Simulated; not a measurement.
# Sn2Ni2Ge2H2, PBEsol +U with spin-orbit coupling: a self-consistent calculation at fixed positions

Program: an electronic-structure code (development build), plane waves with its own PAW datasets. The cell is a known structure type with other elements put in, at an estimated volume. It was generated, and needn't be a real material.

## Input

Lengths are in Å, energies in eV and positions fractional. Keys for the starting density, mixing and convergence are left out.

```yaml
crystal:
  lattice:
    - [4.045732, 0.0, 0.0]
    - [0.0, 4.045732, 0.0]
    - [0.0, 0.0, 7.846353]
  atoms:
    - { symbol: Sn, position: [0.25, 0.25, 0.1507] }
    - { symbol: Sn, position: [0.75, 0.75, 0.8493] }
    - { symbol: Ni, position: [0.75, 0.25, 0.5], spin: 2, spin_axis: [0.0, 0.0, 1.0] }
    - { symbol: Ni, position: [0.25, 0.75, 0.5], spin: 2, spin_axis: [0.0, 0.0, 1.0] }
    - { symbol: Ge, position: [0.25, 0.25, 0.6605] }
    - { symbol: Ge, position: [0.75, 0.75, 0.3395] }
    - { symbol: H, position: [0.75, 0.25, 0.0] }
    - { symbol: H, position: [0.25, 0.75, 0.0] }
kpoints:
  mp_grid: { grid: [5, 5, 3], shift: [0.5, 0.5, 0.5] }
magnetization:
  noncollinear: true
  spin_orbit: true
scf:
  occupations: { method: methfessel_paxton, width: 0.1409 }
hamiltonian:
  pseudopotentials: { kind: paw_fr }
  xc: pbesol
  hubbard:
    projectors: all-electron-ortho-atomic
    sites: [{ species: Ni, l: d, u_eff: 6.63 }]
basis:
  ecutwfc: 420
```

## Result

- Free energy: -32045.3480 eV per cell, -4005.6685 eV per atom (its zero depends on the PAW datasets)
- Energy extrapolated to zero smearing: -32045.3482 eV per cell
- Valence electrons: 94
- k-points at the start of the run: 12
- Spin: spinor wavefunctions, with every site's spin moment under 0.01 μB

Electrons near each atom are the smooth valence density's integral over a sphere (radii in Å: Sn 1.40, Ni 1.38, Ge 1.40, H 0.66). The spheres may overlap, only waves up to 11 Å⁻¹ are summed, and the values aren't ionic charges.

| Atom | Electrons |
|---|---|
| Sn 1 | 12.02 |
| Sn 2 | 12.02 |
| Ni 3 | 17.77 |
| Ni 4 | 17.77 |
| Ge 5 | 12.96 |
| Ge 6 | 12.96 |
| H 7 | 0.57 |
| H 8 | 0.57 |

Eigenvalues of the Hubbard occupation matrices (spin and orbital together):

- Ni 3 3d: 0.89 0.89 0.90 0.90 0.91 0.91 0.92 0.92 0.94 0.94
- Ni 4 3d: 0.89 0.89 0.90 0.90 0.91 0.91 0.92 0.92 0.94 0.94

Long-wave Fourier components of the smooth valence density, as its integral over the cell times exp(-iG·r), in electrons:

| h k l | d, Å | Re | Im |
|---|---|---|---|
| 0 0 1 | 7.846 | -31.7 | 0.00 |
| 0 0 2 | 3.923 | 16.3 | 0.00 |
| 0 1 1 | 3.596 | 2.81 | 0.00 |
| 0 1 -1 | 3.596 | -2.81 | 0.00 |
| 1 0 1 | 3.596 | 2.81 | 0.00 |
| 1 0 -1 | 3.596 | -2.81 | 0.00 |
| 1 1 0 | 2.861 | -6.13 | 0.00 |
| 1 -1 0 | 2.861 | 6.13 | 0.00 |
| 0 1 2 | 2.816 | -31.2 | 0.00 |
| 0 1 -2 | 2.816 | 31.2 | 0.00 |
| 1 0 2 | 2.816 | -31.2 | 0.00 |
| 1 0 -2 | 2.816 | 31.2 | 0.00 |
| 1 1 1 | 2.688 | -23.6 | 0.00 |
| 1 1 -1 | 2.688 | -23.6 | 0.00 |

This state isn't known to be the ground state.
